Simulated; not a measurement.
# K4Ag2Sb2, a composed functional: a self-consistent calculation at fixed positions

Program: an electronic-structure code (development build), plane waves with its own PAW datasets. The cell is disordered. It was generated, and needn't be a real material.

## Input

Lengths are in Å, energies in eV and positions fractional. Keys for the starting density, mixing and convergence are left out.

```yaml
crystal:
  lattice:
    - [7.267967, -0.540239, 0.182075]
    - [0.066781, 6.781613, 0.404712]
    - [-1.277122, 0.611302, 6.138957]
  atoms:
    - { symbol: K, position: [0.855797, 0.403525, 0.966184] }
    - { symbol: K, position: [0.537166, 0.389067, 0.427868] }
    - { symbol: K, position: [0.72209, 0.873959, 0.162193] }
    - { symbol: K, position: [0.243985, 0.941581, 0.274703] }
    - { symbol: Ag, position: [0.896649, 0.8724, 0.699831] }
    - { symbol: Ag, position: [0.034662, 0.510911, 0.472971] }
    - { symbol: Sb, position: [0.243183, 0.179767, 0.767864] }
    - { symbol: Sb, position: [0.274906, 0.670472, 0.85141] }
kpoints:
  mp_grid: { grid: [3, 3, 3], shift: [0.5, 0.0, 0.5] }
magnetization:
  spin_polarized: false
scf:
  occupations: { method: gaussian, width: 0.0247 }
  lower_state_search: "off"
hamiltonian:
  pseudopotentials: { kind: paw }
  xc: { exchange: rpw86, correlation: pbe }
basis:
  ecutwfc: 420
```

## Result

- Free energy: -34566.1259 eV per cell, -4320.7657 eV per atom (its zero depends on the PAW datasets)
- Energy extrapolated to zero smearing: -34566.1254 eV per cell
- Valence electrons: 104
- k-points at the start of the run: 14
- Spin: not polarised

Electrons near each atom are the smooth valence density's integral over a sphere (radii in Å: K 1.40, Ag 1.40, Sb 1.40). The spheres may overlap, only waves up to 11 Å⁻¹ are summed, and the values aren't ionic charges.

| Atom | Electrons |
|---|---|
| K 1 | 7.84 |
| K 2 | 7.82 |
| K 3 | 7.83 |
| K 4 | 7.85 |
| Ag 5 | 17.91 |
| Ag 6 | 17.94 |
| Sb 7 | 12.99 |
| Sb 8 | 12.98 |

Long-wave Fourier components of the smooth valence density, as the integral over the cell of the density times exp(-iG·r), in electrons:

| h k l | d, Å | Re | Im |
|---|---|---|---|
| 1 0 0 | 7.160 | 25.9 | -12.2 |
| 0 1 0 | 6.710 | -5.64 | 12.3 |
| 0 0 1 | 6.127 | -9.65 | 21.4 |
| 1 0 -1 | 5.127 | -21.6 | -12.9 |
| 1 -1 0 | 4.985 | 0.89 | -5.84 |
| 0 1 1 | 4.889 | 7.22 | 7.44 |
| 1 1 0 | 4.812 | -10.2 | 12.7 |
| 1 -1 -1 | 4.395 | 0.96 | -7.61 |
| 1 0 1 | 4.293 | -1.53 | 12.6 |
| 0 1 -1 | 4.231 | 12.7 | -2.21 |
| 1 1 -1 | 3.814 | 21.2 | -14.8 |
| 1 1 1 | 3.755 | -1.16 | -10.4 |
| 2 0 0 | 3.580 | -10.5 | 10.7 |
| 1 -1 1 | 3.492 | -2.48 | 22.2 |

This state isn't known to be the ground state.
